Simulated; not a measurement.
# Tl2Ni2Mg4, r2SCAN0: a self-consistent calculation at fixed positions

Program: an electronic-structure code (development build), plane waves with its own PAW datasets. The cell is a known structure type with other elements put in, then strained and with its atoms displaced. It was generated, and needn't be a real material.

## Input

Lengths are in Å, energies in eV and positions fractional. Keys for the starting density, mixing and convergence are left out.

```yaml
crystal:
  lattice:
    - [3.903289, 0.038363, -0.0568]
    - [1.902654, -5.100875, -0.132752]
    - [0.097414, -0.140142, -6.905244]
  atoms:
    - { symbol: Tl, position: [0.43691, 0.142657, 0.2786] }
    - { symbol: Tl, position: [0.536102, 0.788779, 0.769309] }
    - { symbol: Ni, position: [0.282729, 0.404008, 0.777067] }
    - { symbol: Ni, position: [0.730056, 0.640361, 0.263939] }
    - { symbol: Mg, position: [0.099157, 0.663827, 0.456149] }
    - { symbol: Mg, position: [0.738628, 0.310448, 0.003033] }
    - { symbol: Mg, position: [0.909847, 0.307355, 0.548807] }
    - { symbol: Mg, position: [0.146856, 0.766756, 0.017792] }
kpoints:
  mp_grid: { grid: [3, 2, 2], shift: [0, 0, 0] }
magnetization:
  spin_polarized: false
scf:
  occupations: { method: gaussian, width: 0.0148 }
hamiltonian:
  pseudopotentials: { kind: paw }
  xc: r2scan0
basis:
  ecutwfc: 500
```

## Result

The hybrid ran on the mesh above. Its free energy and density were then corrected to a 5×4×3 mesh, by adding the change that an r2SCAN run showed between the two meshes.

- Free energy: -42297.0473 eV per cell, -5287.1309 eV per atom (its zero depends on the PAW datasets)
- Valence electrons: 102
- k-points at the start of the run: 8
- Spin: not polarised

Electrons near each atom are the smooth valence density's integral over a sphere (radii in Å: Tl 1.40, Ni 1.38, Mg 1.40). The spheres may overlap, only waves up to 11 Å⁻¹ are summed, and the values aren't ionic charges.

| Atom | Electrons |
|---|---|
| Tl 1 | 11.52 |
| Tl 2 | 11.55 |
| Ni 3 | 17.81 |
| Ni 4 | 17.89 |
| Mg 5 | 9.55 |
| Mg 6 | 9.26 |
| Mg 7 | 9.23 |
| Mg 8 | 9.38 |

Long-wave Fourier components of the smooth valence density, as its integral over the cell times exp(-iG·r), in electrons:

| h k l | d, Å | Re | Im |
|---|---|---|---|
| 0 0 1 | 6.899 | 1.45 | -1.01 |
| 0 1 0 | 5.116 | -24.8 | 5.17 |
| 0 1 1 | 4.193 | 12.2 | -5.12 |
| 0 1 -1 | 4.031 | -7.26 | 6.66 |
| 1 0 0 | 3.670 | -3.99 | 0.00 |
| 1 1 0 | 3.621 | -11.1 | 1.30 |
| 0 0 2 | 3.449 | -16.0 | 9.86 |
| 1 1 1 | 3.263 | 3.50 | 10.0 |
| 1 0 1 | 3.258 | 12.7 | -2.87 |
| 1 0 -1 | 3.223 | -28.2 | 0.79 |
| 1 1 -1 | 3.153 | 20.4 | -3.77 |
| 0 1 2 | 2.916 | 1.77 | -8.32 |
| 0 1 -2 | 2.807 | 11.0 | -0.44 |
| 1 -1 0 | 2.594 | -4.07 | -3.90 |

This state isn't known to be the ground state.
